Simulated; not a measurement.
# NbO3Ca, r2SCAN +U with spin-orbit coupling: a self-consistent calculation at fixed positions

Program: an electronic-structure code (development build), plane waves with its own PAW datasets. The cell is a known structure type with other elements put in, at an estimated volume, with no exact symmetry. It was generated, and needn't be a real material.

## Input

Lengths are in Å, energies in eV and positions fractional. Keys for the starting density, mixing and convergence are left out.

```yaml
crystal:
  lattice:
    - [4.08018358, 0.0, 0.0]
    - [0.0, 4.08018358, 0.0]
    - [0.0, 0.0, 4.08018358]
  atoms:
    - { symbol: Nb, position: [0.003000566, 0.997819127, 0.999029806] }
    - { symbol: O, position: [0.504450567, 0.00238079, 0.996782859] }
    - { symbol: O, position: [0.995529985, 0.491466122, 0.002835631] }
    - { symbol: O, position: [0.993075628, 0.994406596, 0.499690554] }
    - { symbol: Ca, position: [0.498961424, 0.503225982, 0.496658658] }
kpoints:
  mp_grid: { grid: [5, 5, 5], shift: [0.0, 0.0, 0.0] }
magnetization:
  noncollinear: true
  spin_orbit: true
scf:
  occupations: { method: gaussian, width: 0.0221 }
hamiltonian:
  pseudopotentials: { kind: paw_fr }
  xc: r2scan
  hubbard:
    projectors: all-electron-ortho-atomic
    sites: [{ species: Nb, l: d, u_eff: 3.98 }]
basis:
  ecutwfc: 500
```

## Result

- Free energy: -8087.4048 eV per cell, -1617.4810 eV per atom (its zero depends on the PAW datasets)
- Energy extrapolated to zero smearing: -8087.4047 eV per cell
- Valence electrons: 41
- k-points at the start of the run: 63
- Spin: spinor wavefunctions, with every site's spin moment under 0.01 μB

Electrons near each atom are the smooth valence density's integral over a sphere (radii in Å: Nb 1.40, O 0.95, Ca 1.40). The spheres may overlap, only waves up to 11 Å⁻¹ are summed, and the values aren't ionic charges.

| Atom | Electrons |
|---|---|
| Nb 1 | 11.77 |
| O 2 | 5.76 |
| O 3 | 5.77 |
| O 4 | 5.77 |
| Ca 5 | 8.23 |

Eigenvalues of the Hubbard occupation matrices (spin and orbital together):

- Nb 1 4d: 0.24 0.24 0.29 0.29 0.30 0.30 0.41 0.41 0.43 0.43

Long-wave Fourier components of the smooth valence density, as the integral over the cell of the density times exp(-iG·r), in electrons:

| h k l | d, Å | Re | Im |
|---|---|---|---|
| 0 0 1 | 4.080 | 7.10 | -0.09 |
| 0 1 0 | 4.080 | 7.10 | 0.08 |
| 1 0 0 | 4.080 | 7.04 | 0.32 |
| 0 1 1 | 2.885 | 7.31 | -0.17 |
| 0 1 -1 | 2.885 | 7.31 | -0.80 |
| 1 0 1 | 2.885 | 7.29 | -0.06 |
| 1 0 -1 | 2.885 | 7.29 | -0.01 |
| 1 1 0 | 2.885 | 7.30 | 0.06 |
| 1 -1 0 | 2.885 | 7.29 | 0.15 |
| 1 1 1 | 2.356 | -10.7 | -0.48 |
| 1 1 -1 | 2.356 | -10.6 | -0.32 |
| 1 -1 1 | 2.356 | -10.7 | -0.24 |
| 1 -1 -1 | 2.356 | -10.7 | -0.08 |
| 0 0 2 | 2.040 | 17.0 | 0.23 |

A later search on this cell and these settings reached a state 64 meV per atom lower, so the state above isn't the ground state.
